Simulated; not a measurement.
# Mg2C2O6, PBE: a self-consistent calculation at fixed positions

Program: an electronic-structure code (development build), plane waves with its own PAW datasets. The cell is strained, with displaced atoms. It was generated, and needn't be a real material.

## Input

Lengths are in Å, energies in eV and positions fractional. Keys for the starting density, mixing and convergence are left out.

```yaml
crystal:
  lattice:
    - [4.696518, 0.021087, 0.017911]
    - [-2.329997, 4.006313, 0.03156]
    - [-2.322836, 1.378912, 4.99073]
  atoms:
    - { symbol: Mg, position: [0.020673, 0.012361, 0.999786] }
    - { symbol: Mg, position: [0.499286, 0.493387, 0.495272] }
    - { symbol: C, position: [0.235854, 0.762134, 0.745982] }
    - { symbol: C, position: [0.764582, 0.226846, 0.279589] }
    - { symbol: O, position: [0.519173, 0.73257, 0.753648] }
    - { symbol: O, position: [0.255793, 0.02555, 0.748875] }
    - { symbol: O, position: [0.980686, 0.471914, 0.755283] }
    - { symbol: O, position: [0.455228, 0.219393, 0.246832] }
    - { symbol: O, position: [0.757906, 0.958301, 0.250658] }
    - { symbol: O, position: [0.02583, 0.521353, 0.255178] }
kpoints:
  mp_grid: { grid: [5, 5, 4], shift: [0.0, 0.5, 0.0] }
magnetization:
  spin_polarized: false
scf:
  occupations: { method: fermi_dirac, width: 0.0206 }
  lower_state_search: "off"
hamiltonian:
  pseudopotentials: { kind: paw }
  xc: pbe
basis:
  ecutwfc: 420
```

## Result

- Free energy: -7758.5084 eV per cell, -775.8508 eV per atom (its zero depends on the PAW datasets)
- Energy extrapolated to zero smearing: -7758.5084 eV per cell
- Valence electrons: 64
- k-points at the start of the run: 51
- Spin: not polarised

Electrons near each atom are the smooth valence density's integral over a sphere (radii in Å: Mg 1.40, C 1.06, O 0.95). The spheres may overlap, only waves up to 11 Å⁻¹ are summed, and the values aren't ionic charges.

| Atom | Electrons |
|---|---|
| Mg 1 | 9.54 |
| Mg 2 | 9.42 |
| C 3 | 6.13 |
| C 4 | 5.51 |
| O 5 | 5.88 |
| O 6 | 6.17 |
| O 7 | 6.03 |
| O 8 | 5.90 |
| O 9 | 5.98 |
| O 10 | 5.97 |

Long-wave Fourier components of the smooth valence density, as its integral over the cell times exp(-iG·r), in electrons:

| h k l | d, Å | Re | Im |
|---|---|---|---|
| 0 0 1 | 4.985 | -0.44 | -0.16 |
| 1 0 0 | 3.944 | 0.52 | -2.06 |
| 1 -1 -1 | 3.902 | -0.08 | 0.35 |
| 0 1 0 | 3.859 | 0.79 | -0.52 |
| 0 1 1 | 3.568 | 4.21 | -1.27 |
| 1 0 -1 | 3.550 | 3.78 | -0.92 |
| 1 -1 0 | 3.548 | 4.44 | -0.38 |
| 1 0 1 | 2.777 | 22.6 | -1.34 |
| 1 -1 -2 | 2.749 | 22.9 | -0.15 |
| 0 1 -1 | 2.709 | 22.1 | 1.02 |
| 0 0 2 | 2.493 | -13.6 | 1.42 |
| 0 1 2 | 2.422 | -0.30 | -2.02 |
| 1 -1 1 | 2.400 | 0.72 | -0.57 |
| 1 0 -2 | 2.391 | 0.25 | -0.13 |

This state isn't known to be the ground state.
